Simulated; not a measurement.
# Gd6Si2, PBE: a self-consistent calculation at fixed positions

Program: an electronic-structure code (development build), plane waves with its own PAW datasets. The cell is a known structure type with other elements put in, at an estimated volume. It was generated, and needn't be a real material.

## Input

Lengths are in Å, energies in eV and positions fractional. Keys for the starting density, mixing and convergence are left out.

```yaml
crystal:
  lattice:
    - [0.0, 6.382332, 0.0]
    - [6.382332, 0.0, 0.0]
    - [3.191166, 3.191166, -4.596591]
  atoms:
    - { symbol: Gd, position: [0.726, 0.226, 0.0] }
    - { symbol: Gd, position: [0.226, 0.274, 0.0] }
    - { symbol: Gd, position: [0.274, 0.774, 0.0] }
    - { symbol: Gd, position: [0.774, 0.726, 0.0] }
    - { symbol: Gd, position: [0.75, 0.25, 0.5] }
    - { symbol: Gd, position: [0.25, 0.75, 0.5] }
    - { symbol: Si, position: [0.25, 0.25, 0.5] }
    - { symbol: Si, position: [0.75, 0.75, 0.5] }
kpoints:
  mp_grid: { grid: [4, 4, 4], shift: [0.0, 0.0, 0.5] }
magnetization:
  spin_polarized: false
scf:
  occupations: { method: fermi_dirac, width: 0.0903 }
  lower_state_search: "off"
hamiltonian:
  pseudopotentials: { kind: paw }
  xc: pbe
basis:
  ecutwfc: 420
```

## Result

- Free energy: -57226.4019 eV per cell, -7153.3002 eV per atom (its zero depends on the PAW datasets)
- Energy extrapolated to zero smearing: -57224.6768 eV per cell
- Valence electrons: 116
- k-points at the start of the run: 11
- Spin: not polarised

Electrons near each atom are the smooth valence density's integral over a sphere (radii in Å: Gd 1.40, Si 1.40). The spheres may overlap, only waves up to 11 Å⁻¹ are summed, and the values aren't ionic charges.

| Atom | Electrons |
|---|---|
| Gd 1 | 16.06 |
| Gd 2 | 16.06 |
| Gd 3 | 16.06 |
| Gd 4 | 16.06 |
| Gd 5 | 16.07 |
| Gd 6 | 16.07 |
| Si 7 | 3.17 |
| Si 8 | 3.17 |

Long-wave Fourier components of the smooth valence density, as its integral over the cell times exp(-iG·r), in electrons:

| h k l | d, Å | Re | Im |
|---|---|---|---|
| 0 0 1 | 4.597 | 23.0 | 0.00 |
| 1 1 1 | 4.513 | -24.1 | 0.00 |
| 1 -1 0 | 4.513 | -24.1 | 0.00 |
| 1 1 0 | 3.220 | 18.5 | 0.00 |
| 1 -1 1 | 3.220 | 18.5 | 0.00 |
| 1 -1 -1 | 3.220 | 18.5 | 0.00 |
| 1 1 2 | 3.220 | 18.5 | 0.00 |
| 0 2 1 | 3.191 | -17.5 | 0.00 |
| 2 0 1 | 3.191 | -17.5 | 0.00 |
| 1 2 1 | 2.726 | 11.3 | 0.00 |
| 1 2 2 | 2.726 | 11.3 | 0.00 |
| 1 -2 0 | 2.726 | -11.3 | 0.00 |
| 1 -2 -1 | 2.726 | -11.3 | 0.00 |
| 2 1 1 | 2.726 | -11.3 | 0.00 |

This state isn't known to be the ground state.
